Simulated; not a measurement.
# B2Rb6P4, a composed functional: a self-consistent calculation at fixed positions

Program: an electronic-structure code (development build), plane waves with its own PAW datasets. The cell is a known structure type with other elements put in, then strained and with its atoms displaced. It was generated, and needn't be a real material.

## Input

Lengths are in Å, energies in eV and positions fractional. Keys for the starting density, mixing and convergence are left out.

```yaml
crystal:
  lattice:
    - [4.745718, 4.577397, -0.001882]
    - [4.778219, -4.610969, -0.028312]
    - [3.327666, -0.036889, -8.953333]
  atoms:
    - { symbol: B, position: [0.230655, 0.757881, 0.744013] }
    - { symbol: B, position: [0.772881, 0.217787, 0.257202] }
    - { symbol: Rb, position: [0.15511, 0.84528, 0.232656] }
    - { symbol: Rb, position: [0.829742, 0.164073, 0.765881] }
    - { symbol: P, position: [0.135877, 0.667518, 0.626926] }
    - { symbol: P, position: [0.323253, 0.900992, 0.849443] }
    - { symbol: P, position: [0.927171, 0.334252, 0.340812] }
    - { symbol: P, position: [0.658795, 0.108397, 0.13589] }
    - { symbol: Rb, position: [0.345392, 0.225575, 0.470281] }
    - { symbol: Rb, position: [0.773762, 0.654837, 0.995939] }
    - { symbol: Rb, position: [0.650852, 0.726865, 0.552852] }
    - { symbol: Rb, position: [0.227887, 0.343046, 0.965322] }
kpoints:
  mp_grid: { grid: [3, 3, 2], shift: [0.5, 0.5, 0.5] }
magnetization:
  spin_polarized: false
scf:
  occupations: { method: fermi_dirac, width: 0.0339 }
  lower_state_search: "off"
hamiltonian:
  pseudopotentials: { kind: paw }
  xc: { exchange: slater, correlation: none }
basis:
  ecutwfc: 420
```

## Result

- Free energy: -21537.6317 eV per cell, -1794.8026 eV per atom (its zero depends on the PAW datasets)
- Energy extrapolated to zero smearing: -21537.6317 eV per cell
- Valence electrons: 80
- k-points at the start of the run: 9
- Spin: not polarised

Electrons near each atom are the smooth valence density's integral over a sphere (radii in Å: B 1.15, Rb 1.40, P 1.39). The spheres may overlap, only waves up to 11 Å⁻¹ are summed, and the values aren't ionic charges.

| Atom | Electrons |
|---|---|
| B 1 | 3.29 |
| B 2 | 3.02 |
| Rb 3 | 7.42 |
| Rb 4 | 7.42 |
| P 5 | 4.78 |
| P 6 | 4.61 |
| P 7 | 4.61 |
| P 8 | 4.52 |
| Rb 9 | 7.44 |
| Rb 10 | 7.43 |
| Rb 11 | 7.44 |
| Rb 12 | 7.44 |

Long-wave Fourier components of the smooth valence density, as its integral over the cell times exp(-iG·r), in electrons:

| h k l | d, Å | Re | Im |
|---|---|---|---|
| 0 0 1 | 8.943 | 1.86 | 2.70 |
| 0 1 0 | 6.414 | 3.00 | -0.39 |
| 1 0 0 | 6.384 | 4.42 | -1.36 |
| 0 1 1 | 5.991 | -5.47 | -2.07 |
| 1 0 1 | 5.937 | 4.82 | -0.22 |
| 1 1 1 | 4.704 | 0.93 | 0.66 |
| 1 0 -1 | 4.677 | 3.63 | 3.11 |
| 0 1 -1 | 4.675 | 3.31 | 1.05 |
| 1 -1 0 | 4.594 | -2.83 | -0.88 |
| 0 0 2 | 4.471 | 3.01 | 0.76 |
| 1 1 0 | 4.458 | -2.78 | -1.29 |
| 0 1 2 | 4.210 | -1.84 | -0.21 |
| 1 0 2 | 4.181 | -5.03 | 1.52 |
| 1 -1 -1 | 4.096 | 6.91 | -0.56 |

This state isn't known to be the ground state.
